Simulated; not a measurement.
# LiCs2F6P, revPBE0: a self-consistent calculation at fixed positions

Program: an electronic-structure code (development build), plane waves with its own PAW datasets. The cell is a known structure type with other elements put in, at an estimated volume. It was generated, and needn't be a real material.

## Input

Lengths are in Å, energies in eV and positions fractional. Keys for the starting density, mixing and convergence are left out.

```yaml
crystal:
  lattice:
    - [3.170586, 5.491613, 0.0]
    - [-3.170586, 5.491613, 0.0]
    - [0.0, 0.0, 5.161018]
  atoms:
    - { symbol: Li, position: [0.0, 0.0, 0.5] }
    - { symbol: Cs, position: [0.3333, 0.3333, 0.2699] }
    - { symbol: Cs, position: [0.6666, 0.6667, 0.7301] }
    - { symbol: F, position: [0.1388, 0.1392, 0.7618] }
    - { symbol: F, position: [0.722, 0.1388, 0.7618] }
    - { symbol: F, position: [0.1392, 0.722, 0.7618] }
    - { symbol: F, position: [0.278, 0.8608, 0.2382] }
    - { symbol: F, position: [0.8608, 0.8612, 0.2382] }
    - { symbol: F, position: [0.8612, 0.278, 0.2382] }
    - { symbol: P, position: [0.0, 0.0, 0.0] }
kpoints:
  mp_grid: { grid: [2, 2, 2], shift: [0, 0, 0] }
magnetization:
  spin_polarized: false
scf:
  occupations: { method: fermi_dirac, width: 0.0173 }
hamiltonian:
  pseudopotentials: { kind: paw }
  xc: revpbe0
basis:
  ecutwfc: 420
```

## Result

The hybrid ran on the mesh above. Its free energy and density were then corrected to a 4×4×4 mesh, by adding the change that a revPBE run showed between the two meshes.

- Free energy: -17186.5772 eV per cell, -1718.6577 eV per atom (its zero depends on the PAW datasets)
- Valence electrons: 68
- k-points at the start of the run: 6
- Spin: not polarised

Electrons near each atom are the smooth valence density's integral over a sphere (radii in Å: Li 1.40, Cs 1.40, F 0.96, P 1.39). The spheres may overlap, only waves up to 11 Å⁻¹ are summed, and the values aren't ionic charges.

| Atom | Electrons |
|---|---|
| Li 1 | 3.48 |
| Cs 2 | 6.70 |
| Cs 3 | 6.70 |
| F 4 | 6.75 |
| F 5 | 6.75 |
| F 6 | 6.75 |
| F 7 | 6.75 |
| F 8 | 6.75 |
| F 9 | 6.75 |
| P 10 | 4.89 |

Long-wave Fourier components of the smooth valence density, as its integral over the cell times exp(-iG·r), in electrons:

| h k l | d, Å | Re | Im |
|---|---|---|---|
| 0 1 0 | 5.492 | 14.2 | 0.00 |
| 1 1 0 | 5.492 | 14.2 | 0.00 |
| 1 0 0 | 5.492 | 14.2 | 0.00 |
| 0 0 1 | 5.161 | 2.25 | 0.00 |
| 0 1 1 | 3.761 | 0.91 | 0.00 |
| 0 1 -1 | 3.761 | 2.50 | 0.00 |
| 1 0 1 | 3.761 | 0.91 | 0.00 |
| 1 0 -1 | 3.761 | 2.49 | 0.00 |
| 1 1 1 | 3.761 | 2.49 | 0.00 |
| 1 1 -1 | 3.761 | 0.91 | 0.00 |
| 1 2 0 | 3.171 | 1.88 | 0.06 |
| 1 -1 0 | 3.171 | 1.88 | 0.06 |
| 2 1 0 | 3.171 | 1.88 | -0.05 |
| 0 2 0 | 2.746 | -13.0 | 0.00 |

This state isn't known to be the ground state.
